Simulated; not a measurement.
# RbO8AuSe2, PBEsol: a self-consistent calculation at fixed positions

Program: an electronic-structure code (development build), plane waves with its own PAW datasets. The cell is strained, with displaced atoms. It was generated, and needn't be a real material.

## Input

Lengths are in Å, energies in eV and positions fractional. Keys for the starting density, mixing and convergence are left out.

```yaml
crystal:
  lattice:
    - [-0.064441, 5.167583, 0.000883]
    - [5.478789, -2.650289, -0.037257]
    - [3.370552, -0.041718, -6.73372]
  atoms:
    - { symbol: Rb, position: [0.497705, 0.99112, 0.502577] }
    - { symbol: O, position: [0.675551, 0.353204, 0.072536] }
    - { symbol: O, position: [0.329307, 0.649688, 0.923341] }
    - { symbol: Au, position: [0.991345, 0.998056, 0.003712] }
    - { symbol: O, position: [0.369229, 0.223684, 0.788691] }
    - { symbol: O, position: [0.132818, 0.771984, 0.206458] }
    - { symbol: O, position: [0.630775, 0.767573, 0.208525] }
    - { symbol: O, position: [0.866534, 0.234578, 0.791487] }
    - { symbol: Se, position: [0.695459, 0.398879, 0.848744] }
    - { symbol: Se, position: [0.301537, 0.600013, 0.159105] }
    - { symbol: O, position: [0.855782, 0.71028, 0.674619] }
    - { symbol: O, position: [0.141537, 0.289981, 0.333531] }
kpoints:
  mp_grid: { grid: [4, 4, 3], shift: [0.0, 0.0, 0.5] }
magnetization:
  spin_polarized: false
scf:
  occupations: { method: fermi_dirac }
  lower_state_search: "off"
hamiltonian:
  pseudopotentials: { kind: paw }
  xc: pbesol
basis:
  ecutwfc: 420
```

## Result

- Free energy: -31547.7421 eV per cell, -2628.9785 eV per atom (its zero depends on the PAW datasets)
- Energy extrapolated to zero smearing: -31547.7419 eV per cell
- Valence electrons: 108
- k-points at the start of the run: 26
- Spin: not polarised

Electrons near each atom are the smooth valence density's integral over a sphere (radii in Å: Rb 1.40, O 0.95, Au 1.40, Se 1.40). The spheres may overlap, only waves up to 11 Å⁻¹ are summed, and the values aren't ionic charges.

| Atom | Electrons |
|---|---|
| Rb 1 | 7.44 |
| O 2 | 5.79 |
| O 3 | 5.67 |
| Au 4 | 18.21 |
| O 5 | 5.70 |
| O 6 | 5.69 |
| O 7 | 5.79 |
| O 8 | 5.68 |
| Se 9 | 18.03 |
| Se 10 | 17.84 |
| O 11 | 5.76 |
| O 12 | 5.76 |

Long-wave Fourier components of the smooth valence density, as its integral over the cell times exp(-iG·r), in electrons:

| h k l | d, Å | Re | Im |
|---|---|---|---|
| 0 0 1 | 6.711 | 36.0 | -0.31 |
| 0 1 1 | 5.212 | 13.7 | -0.04 |
| 0 1 0 | 4.853 | -5.86 | 0.55 |
| 1 -1 0 | 4.603 | 2.75 | 0.58 |
| 1 0 0 | 4.520 | 1.98 | 0.78 |
| 1 -1 -1 | 4.246 | -14.1 | 0.03 |
| 1 0 1 | 4.180 | -14.2 | 0.96 |
| 0 1 2 | 3.638 | 44.9 | -1.75 |
| 1 -1 1 | 3.464 | 28.4 | -0.82 |
| 1 0 -1 | 3.428 | 27.2 | 1.97 |
| 0 0 2 | 3.355 | -6.81 | -0.17 |
| 0 1 -1 | 3.288 | -22.7 | -0.15 |
| 1 -1 -2 | 3.041 | -1.60 | 0.69 |
| 1 0 2 | 3.016 | -1.87 | 0.74 |

This state isn't known to be the ground state.
